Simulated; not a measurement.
# Cu5Y, a composed functional: a self-consistent calculation at fixed positions

Program: an electronic-structure code (development build), plane waves with its own PAW datasets. The cell is a known structure type with other elements put in, at an estimated volume. It was generated, and needn't be a real material.

## Input

Lengths are in Å, energies in eV and positions fractional. Keys for the starting density, mixing and convergence are left out.

```yaml
crystal:
  lattice:
    - [0.0, 3.593815, 3.593815]
    - [3.593815, 0.0, 3.593815]
    - [3.593815, 3.593815, 0.0]
  atoms:
    - { symbol: Cu, position: [0.25, 0.25, 0.25] }
    - { symbol: Cu, position: [0.625, 0.625, 0.625] }
    - { symbol: Cu, position: [0.125, 0.625, 0.625] }
    - { symbol: Cu, position: [0.625, 0.625, 0.125] }
    - { symbol: Cu, position: [0.625, 0.125, 0.625] }
    - { symbol: "Y", position: [0.0, 0.0, 0.0] }
kpoints:
  mp_grid: { grid: [4, 4, 4], shift: [0.0, 0.0, 0.0] }
magnetization:
  spin_polarized: false
scf:
  occupations: { method: fermi_dirac }
  lower_state_search: "off"
hamiltonian:
  pseudopotentials: { kind: paw }
  xc: { exchange: r2scan, correlation: pbe }
basis:
  ecutwfc: 500
```

## Result

- Free energy: -37012.7350 eV per cell, -6168.7892 eV per atom (its zero depends on the PAW datasets)
- Energy extrapolated to zero smearing: -37012.6303 eV per cell
- Valence electrons: 106
- k-points at the start of the run: 8
- Spin: not polarised

Electrons near each atom are the smooth valence density's integral over a sphere (radii in Å: Cu 1.40, Y 1.40). The spheres may overlap, only waves up to 11 Å⁻¹ are summed, and the values aren't ionic charges.

| Atom | Electrons |
|---|---|
| Cu 1 | 18.24 |
| Cu 2 | 18.64 |
| Cu 3 | 18.64 |
| Cu 4 | 18.64 |
| Cu 5 | 18.64 |
| Y 6 | 8.86 |

Long-wave Fourier components of the smooth valence density, as the integral over the cell of the density times exp(-iG·r), in electrons:

| h k l | d, Å | Re | Im |
|---|---|---|---|
| 0 0 1 | 4.150 | -16.1 | 6.78 |
| 0 1 0 | 4.150 | -16.1 | 6.78 |
| 1 0 0 | 4.150 | -16.1 | 6.78 |
| 1 1 1 | 4.150 | -16.1 | -6.78 |
| 0 1 1 | 3.594 | -9.44 | 0.00 |
| 1 0 1 | 3.594 | -9.44 | 0.00 |
| 1 1 0 | 3.594 | -9.44 | 0.00 |
| 0 1 -1 | 2.541 | 17.6 | 0.00 |
| 1 0 -1 | 2.541 | 17.6 | 0.00 |
| 1 1 2 | 2.541 | 17.6 | 0.00 |
| 1 2 1 | 2.541 | 17.6 | 0.00 |
| 1 -1 0 | 2.541 | 17.6 | 0.00 |
| 2 1 1 | 2.541 | 17.6 | 0.00 |
| 0 1 2 | 2.167 | 20.4 | 29.1 |

This state isn't known to be the ground state.
